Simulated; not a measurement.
# V2As2, r2SCAN: a self-consistent calculation at fixed positions

Program: an electronic-structure code (development build), plane waves with its own PAW datasets. The cell is a known structure type with other elements put in, at an estimated volume. It was generated, and needn't be a real material.

## Input

Lengths are in Å, energies in eV and positions fractional. Keys for the starting density, mixing and convergence are left out.

```yaml
crystal:
  lattice:
    - [5.27647893, 2.63823946, 2.63823946]
    - [2.63823946, 5.27647893, 2.63823946]
    - [2.63823946, 2.63823946, 5.27647893]
  atoms:
    - { symbol: V, position: [0.0, 0.0, 0.0], spin: 2.0 }
    - { symbol: V, position: [0.5, 0.5, 0.5], spin: -2.0 }
    - { symbol: As, position: [0.25, 0.25, 0.25] }
    - { symbol: As, position: [0.75, 0.75, 0.75] }
kpoints:
  mp_grid: { grid: [6, 6, 6], shift: [0.5, 0.5, 0.5] }
magnetization:
  spin_polarized: true
scf:
  occupations: { method: fermi_dirac, width: 0.0156 }
hamiltonian:
  pseudopotentials: { kind: paw }
  xc: r2scan
basis:
  ecutwfc: 500
```

## Result

- Free energy: -15564.8625 eV per cell, -3891.2156 eV per atom (its zero depends on the PAW datasets)
- Energy extrapolated to zero smearing: -15564.8617 eV per cell
- Valence electrons: 56
- k-points at the start of the run: 108 (the crystal's symmetry wasn't imposed)
- Spin: collinear
- Total spin moment of the cell: about 0.0 μB

Electrons near each atom are the smooth valence density's integral over a sphere (radii in Å: V 1.40, As 1.40). The spheres may overlap, only waves up to 11 Å⁻¹ are summed, and the values aren't ionic charges. The spin moments are the program's own, from other spheres that don't overlap.

| Atom | Electrons | Spin moment, μB |
|---|---|---|
| V 1 | 11.94 | 2.01 |
| V 2 | 11.94 | -2.01 |
| As 3 | 14.31 | 0.00 |
| As 4 | 14.31 | 0.00 |

Long-wave Fourier components of the smooth valence density, as the integral over the cell of the density times exp(-iG·r), in electrons:

| h k l | d, Å | Re | Im |
|---|---|---|---|
| 0 1 1 | 3.046 | -3.64 | 0.00 |
| 1 0 1 | 3.046 | -3.60 | 0.00 |
| 1 1 0 | 3.046 | -3.60 | 0.00 |
| 2 2 2 | 3.046 | -3.59 | 0.00 |
| 1 1 2 | 2.638 | 33.4 | 0.00 |
| 1 2 1 | 2.638 | 33.4 | 0.00 |
| 2 1 1 | 2.638 | 33.2 | 0.00 |
| 0 1 -1 | 1.865 | 23.8 | 0.00 |
| 1 0 -1 | 1.865 | 23.8 | 0.00 |
| 1 -1 0 | 1.865 | 23.8 | 0.00 |
| 2 3 3 | 1.865 | 23.8 | 0.00 |
| 3 3 2 | 1.865 | 23.8 | 0.00 |
| 3 2 3 | 1.865 | 23.8 | 0.00 |
| 0 0 2 | 1.591 | -2.40 | 0.00 |

This state isn't known to be the ground state.
